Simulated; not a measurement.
# BrBi2O4Tb, PBE: a self-consistent calculation at fixed positions

Program: an electronic-structure code (development build), plane waves with its own PAW datasets. The cell is a known structure type with other elements put in, at an estimated volume. It was generated, and needn't be a real material.

## Input

Lengths are in Å, energies in eV and positions fractional. Keys for the starting density, mixing and convergence are left out.

```yaml
crystal:
  lattice:
    - [3.94320892, 0.0, 0.0]
    - [0.0, 3.94320892, 0.0]
    - [0.0, 0.0, 9.12467797]
  atoms:
    - { symbol: Br, position: [0.0, 0.0, 0.5], spin: 0.0 }
    - { symbol: Bi, position: [0.5, 0.5, 0.7194], spin: 0.0 }
    - { symbol: Bi, position: [0.5, 0.5, 0.2806], spin: 0.0 }
    - { symbol: O, position: [0.5, 0.0, 0.847], spin: 0.0 }
    - { symbol: O, position: [0.0, 0.5, 0.847], spin: 0.0 }
    - { symbol: O, position: [0.5, 0.0, 0.153], spin: 0.0 }
    - { symbol: O, position: [0.0, 0.5, 0.153], spin: 0.0 }
    - { symbol: Tb, position: [0.0, 0.0, 0.0], spin: 6.0 }
kpoints:
  mp_grid: { grid: [5, 5, 2], shift: [0.5, 0.5, 0.5] }
magnetization:
  spin_polarized: true
scf:
  occupations: { method: fermi_dirac, width: 0.0291 }
hamiltonian:
  pseudopotentials: { kind: paw }
  xc: pbe
basis:
  ecutwfc: 420
```

## Result

- Free energy: -39795.2459 eV per cell, -4974.4057 eV per atom (its zero depends on the PAW datasets)
- Energy extrapolated to zero smearing: -39795.2428 eV per cell
- Valence electrons: 80
- k-points at the start of the run: 6
- Spin: collinear
- Total spin moment of the cell: about 6.0 μB

Electrons near each atom are the smooth valence density's integral over a sphere (radii in Å: Br 1.40, Bi 1.40, O 0.95, Tb 1.40). The spheres may overlap, only waves up to 11 Å⁻¹ are summed, and the values aren't ionic charges. The spin moments are the program's own, from other spheres that don't overlap.

| Atom | Electrons | Spin moment, μB |
|---|---|---|
| Br 1 | 6.07 | 0.00 |
| Bi 2 | 12.65 | 0.00 |
| Bi 3 | 12.65 | 0.00 |
| O 4 | 5.65 | 0.01 |
| O 5 | 5.65 | 0.01 |
| O 6 | 5.65 | 0.01 |
| O 7 | 5.65 | 0.01 |
| Tb 8 | 16.70 | 5.88 |

Long-wave Fourier components of the smooth valence density, as its integral over the cell times exp(-iG·r), in electrons:

| h k l | d, Å | Re | Im |
|---|---|---|---|
| 0 0 1 | 9.125 | 19.5 | 0.00 |
| 0 0 2 | 4.562 | -7.99 | 0.00 |
| 0 1 0 | 3.943 | -1.71 | 0.00 |
| 1 0 0 | 3.943 | -1.71 | 0.00 |
| 0 1 1 | 3.620 | 12.9 | 0.00 |
| 0 1 -1 | 3.620 | 12.9 | 0.00 |
| 1 0 1 | 3.620 | 12.9 | 0.00 |
| 1 0 -1 | 3.620 | 12.9 | 0.00 |
| 0 0 3 | 3.042 | -0.27 | 0.00 |
| 0 1 2 | 2.983 | 28.7 | 0.00 |
| 0 1 -2 | 2.983 | 28.7 | 0.00 |
| 1 0 2 | 2.983 | 28.7 | 0.00 |
| 1 0 -2 | 2.983 | 28.7 | 0.00 |
| 1 1 0 | 2.788 | 10.6 | 0.00 |

This state isn't known to be the ground state. An open f shell has many self-consistent states, and a run often ends in a higher one.
